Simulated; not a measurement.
# DyCl2, PBE +U with spin-orbit coupling: a self-consistent calculation at fixed positions

Program: an electronic-structure code (development build), plane waves with its own PAW datasets. The cell is a known structure type with other elements put in, at an estimated volume. It was generated, and needn't be a real material.

## Input

Lengths are in Å, energies in eV and positions fractional. Keys for the starting density, mixing and convergence are left out.

```yaml
crystal:
  lattice:
    - [0.0, 3.39154246, 3.39154246]
    - [3.39154246, 0.0, 3.39154246]
    - [3.39154246, 3.39154246, 0.0]
  atoms:
    - { symbol: Dy, position: [0.0, 0.0, 0.0] }
    - { symbol: Cl, position: [0.25, 0.25, 0.25] }
    - { symbol: Cl, position: [0.75, 0.75, 0.75] }
kpoints:
  mp_grid: { grid: [5, 5, 5], shift: [0.0, 0.0, 0.0] }
magnetization:
  noncollinear: true
  spin_orbit: true
scf:
  occupations: { method: fermi_dirac }
hamiltonian:
  pseudopotentials: { kind: paw_fr }
  xc: pbe
  hubbard:
    projectors: all-electron-ortho-atomic
    sites: [{ species: Dy, l: f, u_eff: 7.48 }]
basis:
  ecutwfc: 420
```

## Result

- Free energy: -12779.8487 eV per cell, -4259.9496 eV per atom (its zero depends on the PAW datasets)
- Energy extrapolated to zero smearing: -12779.8487 eV per cell
- Valence electrons: 34
- k-points at the start of the run: 63 (the crystal's symmetry wasn't imposed)
- Spin: spinor wavefunctions, with every site's spin moment under 0.01 μB

Electrons near each atom are the smooth valence density's integral over a sphere (radii in Å: Dy 1.40, Cl 1.28). The spheres may overlap, only waves up to 11 Å⁻¹ are summed, and the values aren't ionic charges.

| Atom | Electrons |
|---|---|
| Dy 1 | 17.90 |
| Cl 2 | 6.28 |
| Cl 3 | 6.28 |

Eigenvalues of the Hubbard occupation matrices (spin and orbital together):

- Dy 1 4f: 0.00 0.00 0.00 0.00 1.00 1.00 1.00 1.00 1.00 1.00 1.00 1.00 1.00 1.00

Long-wave Fourier components of the smooth valence density, as the integral over the cell of the density times exp(-iG·r), in electrons:

| h k l | d, Å | Re | Im |
|---|---|---|---|
| 0 0 1 | 3.916 | 14.9 | 0.00 |
| 0 1 0 | 3.916 | 14.9 | 0.00 |
| 1 0 0 | 3.916 | 14.9 | 0.00 |
| 1 1 1 | 3.916 | 14.9 | 0.00 |
| 0 1 1 | 3.392 | 5.52 | 0.00 |
| 1 0 1 | 3.392 | 5.53 | 0.00 |
| 1 1 0 | 3.392 | 5.53 | 0.00 |
| 0 1 -1 | 2.398 | 15.5 | 0.00 |
| 1 0 -1 | 2.398 | 15.5 | 0.00 |
| 1 1 2 | 2.398 | 15.5 | 0.00 |
| 1 2 1 | 2.398 | 15.5 | 0.00 |
| 1 -1 0 | 2.398 | 15.5 | 0.00 |
| 2 1 1 | 2.398 | 15.5 | 0.00 |
| 0 1 2 | 2.045 | 9.08 | 0.00 |

A later search on this cell and these settings reached a lower state, so the state above isn't the ground state. An open f shell has many self-consistent states, and a run often ends in a higher one.
